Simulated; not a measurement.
# H2O4Cr2, PBEsol: a self-consistent calculation at fixed positions

Program: an electronic-structure code (development build), plane waves with its own PAW datasets. The cell is a known structure type with other elements put in, at an estimated volume. It was generated, and needn't be a real material.

## Input

Lengths are in Å, energies in eV and positions fractional. Keys for the starting density, mixing and convergence are left out.

```yaml
crystal:
  lattice:
    - [4.765527, 0.0, 0.0]
    - [0.0, 4.131332, 0.0]
    - [0.0, 0.0, 2.9626]
  atoms:
    - { symbol: H, position: [0.52, 0.213, 0.0] }
    - { symbol: H, position: [0.02, 0.787, 0.5] }
    - { symbol: O, position: [0.636, 0.018, 0.0] }
    - { symbol: O, position: [0.136, 0.982, 0.5] }
    - { symbol: O, position: [0.362, 0.478, 0.0] }
    - { symbol: O, position: [0.862, 0.522, 0.5] }
    - { symbol: Cr, position: [0.0, 0.26438, 0.0] }
    - { symbol: Cr, position: [0.5, 0.73562, 0.5] }
kpoints:
  mp_grid: { grid: [4, 4, 6], shift: [0.5, 0.0, 0.5] }
magnetization:
  spin_polarized: false
scf:
  occupations: { method: fermi_dirac }
  lower_state_search: "off"
hamiltonian:
  pseudopotentials: { kind: paw }
  xc: pbesol
basis:
  ecutwfc: 420
```

## Result

- Free energy: -8973.4465 eV per cell, -1121.6808 eV per atom (its zero depends on the PAW datasets)
- Energy extrapolated to zero smearing: -8973.3028 eV per cell
- Valence electrons: 54
- k-points at the start of the run: 18
- Spin: not polarised

Electrons near each atom are the smooth valence density's integral over a sphere (radii in Å: H 0.66, O 0.95, Cr 1.40). The spheres may overlap, only waves up to 11 Å⁻¹ are summed, and the values aren't ionic charges.

| Atom | Electrons |
|---|---|
| H 1 | 1.15 |
| H 2 | 1.15 |
| O 3 | 5.93 |
| O 4 | 5.93 |
| O 5 | 5.78 |
| O 6 | 5.78 |
| Cr 7 | 14.34 |
| Cr 8 | 14.34 |

Long-wave Fourier components of the smooth valence density, as the integral over the cell of the density times exp(-iG·r), in electrons:

| h k l | d, Å | Re | Im |
|---|---|---|---|
| 0 1 0 | 4.131 | -1.65 | 0.00 |
| 1 1 0 | 3.122 | -0.03 | -16.4 |
| 1 -1 0 | 3.122 | 0.03 | 16.4 |
| 1 0 1 | 2.516 | 5.39 | 0.04 |
| 1 0 -1 | 2.516 | 5.39 | 0.04 |
| 0 1 1 | 2.408 | 0.00 | -18.5 |
| 0 1 -1 | 2.408 | 0.00 | -18.5 |
| 2 0 0 | 2.383 | 14.2 | -0.28 |
| 1 1 1 | 2.149 | -1.58 | 9.98 |
| 1 1 -1 | 2.149 | -1.58 | 9.98 |
| 1 -1 1 | 2.149 | -1.58 | 9.98 |
| 1 -1 -1 | 2.149 | -1.58 | 9.98 |
| 0 2 0 | 2.066 | -1.81 | 0.00 |
| 2 1 0 | 2.064 | -0.93 | -12.4 |

This state isn't known to be the ground state. Spin polarisation was switched off, and a magnetic state may lie much lower.
